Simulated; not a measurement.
# Ga8Li4Ca4, PBE: a self-consistent calculation at fixed positions

Program: an electronic-structure code (development build), plane waves with its own PAW datasets. The cell is a known structure type with other elements put in, at an estimated volume. It was generated, and needn't be a real material.

## Input

Lengths are in Å, energies in eV and positions fractional. Keys for the starting density, mixing and convergence are left out.

```yaml
crystal:
  lattice:
    - [8.197889, 0.0, 0.0]
    - [0.0, 3.992281, 0.0]
    - [0.0, 0.0, 10.940677]
  atoms:
    - { symbol: Ga, position: [0.66, 0.25, 0.677] }
    - { symbol: Ga, position: [0.84, 0.75, 0.177] }
    - { symbol: Ga, position: [0.16, 0.25, 0.823] }
    - { symbol: Ga, position: [0.34, 0.75, 0.323] }
    - { symbol: Li, position: [0.995, 0.25, 0.617] }
    - { symbol: Li, position: [0.505, 0.75, 0.117] }
    - { symbol: Li, position: [0.495, 0.25, 0.883] }
    - { symbol: Li, position: [0.005, 0.75, 0.383] }
    - { symbol: Ga, position: [0.227, 0.25, 0.437] }
    - { symbol: Ga, position: [0.273, 0.75, 0.937] }
    - { symbol: Ga, position: [0.727, 0.25, 0.063] }
    - { symbol: Ga, position: [0.773, 0.75, 0.563] }
    - { symbol: Ca, position: [0.135, 0.25, 0.135] }
    - { symbol: Ca, position: [0.365, 0.75, 0.635] }
    - { symbol: Ca, position: [0.635, 0.25, 0.365] }
    - { symbol: Ca, position: [0.865, 0.75, 0.865] }
kpoints:
  mp_grid: { grid: [3, 5, 2], shift: [0.0, 0.5, 0.5] }
magnetization:
  spin_polarized: false
scf:
  occupations: { method: fermi_dirac, width: 0.0288 }
  lower_state_search: "off"
hamiltonian:
  pseudopotentials: { kind: paw }
  xc: pbe
basis:
  ecutwfc: 420
```

## Result

- Free energy: -38355.2369 eV per cell, -2397.2023 eV per atom (its zero depends on the PAW datasets)
- Energy extrapolated to zero smearing: -38355.2222 eV per cell
- Valence electrons: 156
- k-points at the start of the run: 6
- Spin: not polarised

Electrons near each atom are the smooth valence density's integral over a sphere (radii in Å: Ga 1.40, Li 1.40, Ca 1.40). The spheres may overlap, only waves up to 11 Å⁻¹ are summed, and the values aren't ionic charges.

| Atom | Electrons |
|---|---|
| Ga 1 | 12.03 |
| Ga 2 | 12.03 |
| Ga 3 | 12.03 |
| Ga 4 | 12.03 |
| Li 5 | 2.72 |
| Li 6 | 2.72 |
| Li 7 | 2.72 |
| Li 8 | 2.72 |
| Ga 9 | 12.02 |
| Ga 10 | 12.02 |
| Ga 11 | 12.02 |
| Ga 12 | 12.02 |
| Ca 13 | 8.40 |
| Ca 14 | 8.40 |
| Ca 15 | 8.40 |
| Ca 16 | 8.40 |

Long-wave Fourier components of the smooth valence density, as its integral over the cell times exp(-iG·r), in electrons:

| h k l | d, Å | Re | Im |
|---|---|---|---|
| 1 0 1 | 6.561 | 12.1 | 0.00 |
| 1 0 -1 | 6.561 | 12.1 | 0.00 |
| 0 0 2 | 5.470 | 1.35 | 0.00 |
| 1 0 2 | 4.550 | 38.3 | 0.00 |
| 1 0 -2 | 4.550 | -38.3 | 0.00 |
| 2 0 0 | 4.099 | -52.9 | 0.00 |
| 2 0 1 | 3.838 | 8.59 | 0.00 |
| 2 0 -1 | 3.838 | -8.59 | 0.00 |
| 0 1 1 | 3.750 | 6.77 | 0.00 |
| 0 1 -1 | 3.750 | -6.77 | 0.00 |
| 1 1 1 | 3.410 | 8.60 | 0.00 |
| 1 1 -1 | 3.410 | 8.60 | 0.00 |
| 1 -1 1 | 3.410 | -8.60 | 0.00 |
| 1 -1 -1 | 3.410 | -8.60 | 0.00 |

This state isn't known to be the ground state.
